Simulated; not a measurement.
# Ca2H2Cl2, a composed functional: a self-consistent calculation at fixed positions

Program: an electronic-structure code (development build), plane waves with its own PAW datasets. The cell is strained, with displaced atoms. It was generated, and needn't be a real material.

## Input

Lengths are in Å, energies in eV and positions fractional. Keys for the starting density, mixing and convergence are left out.

```yaml
crystal:
  lattice:
    - [3.772572, 0.039461, 0.014906]
    - [0.039461, 3.831325, 0.016343]
    - [0.026557, 0.029116, 6.59531]
  atoms:
    - { symbol: Ca, position: [0.944407, 0.507202, 0.154098] }
    - { symbol: Ca, position: [0.518294, 0.986733, 0.844472] }
    - { symbol: H, position: [0.116862, 0.998664, 0.034555] }
    - { symbol: H, position: [0.469677, 0.478916, 0.03853] }
    - { symbol: Cl, position: [0.008251, 0.509316, 0.711583] }
    - { symbol: Cl, position: [0.454785, 0.945575, 0.301276] }
kpoints:
  mp_grid: { grid: [5, 5, 3], shift: [0.0, 0.0, 0.5] }
magnetization:
  spin_polarized: false
scf:
  occupations: { method: fermi_dirac }
  lower_state_search: "off"
hamiltonian:
  pseudopotentials: { kind: paw }
  xc:
    exchange: { pbe: { weight: 1.0, kappa: 0.589, mu: 0.2651 } }
    correlation: pbe
total_charge: 1
basis:
  ecutwfc: 420
```

## Result

- Free energy: -5865.4688 eV per cell, -977.5781 eV per atom (its zero depends on the PAW datasets)
- Energy extrapolated to zero smearing: -5865.4174 eV per cell
- Valence electrons: 35
- k-points at the start of the run: 38
- Spin: not polarised

Electrons near each atom are the smooth valence density's integral over a sphere (radii in Å: Ca 1.40, H 0.66, Cl 1.28). The spheres may overlap, only waves up to 11 Å⁻¹ are summed, and the values aren't ionic charges.

| Atom | Electrons |
|---|---|
| Ca 1 | 8.57 |
| Ca 2 | 8.48 |
| H 3 | 0.65 |
| H 4 | 0.68 |
| Cl 5 | 6.15 |
| Cl 6 | 6.11 |

Long-wave Fourier components of the smooth valence density, as its integral over the cell times exp(-iG·r), in electrons:

| h k l | d, Å | Re | Im |
|---|---|---|---|
| 0 0 1 | 6.595 | 8.09 | -0.25 |
| 0 1 0 | 3.831 | -0.40 | 2.58 |
| 1 0 0 | 3.772 | -0.37 | 0.81 |
| 0 1 1 | 3.325 | 0.50 | 2.48 |
| 0 1 -1 | 3.300 | -1.16 | -2.77 |
| 0 0 2 | 3.297 | -9.63 | -0.19 |
| 1 0 1 | 3.285 | 0.05 | -0.84 |
| 1 0 -1 | 3.263 | -0.24 | 3.45 |
| 1 1 0 | 2.716 | -14.2 | -2.99 |
| 1 -1 0 | 2.660 | -14.0 | -1.21 |
| 1 1 1 | 2.522 | -6.01 | -1.50 |
| 0 1 2 | 2.510 | -0.40 | 10.4 |
| 1 1 -1 | 2.501 | 0.04 | 0.41 |
| 1 0 2 | 2.492 | 0.91 | -11.7 |

This state isn't known to be the ground state.
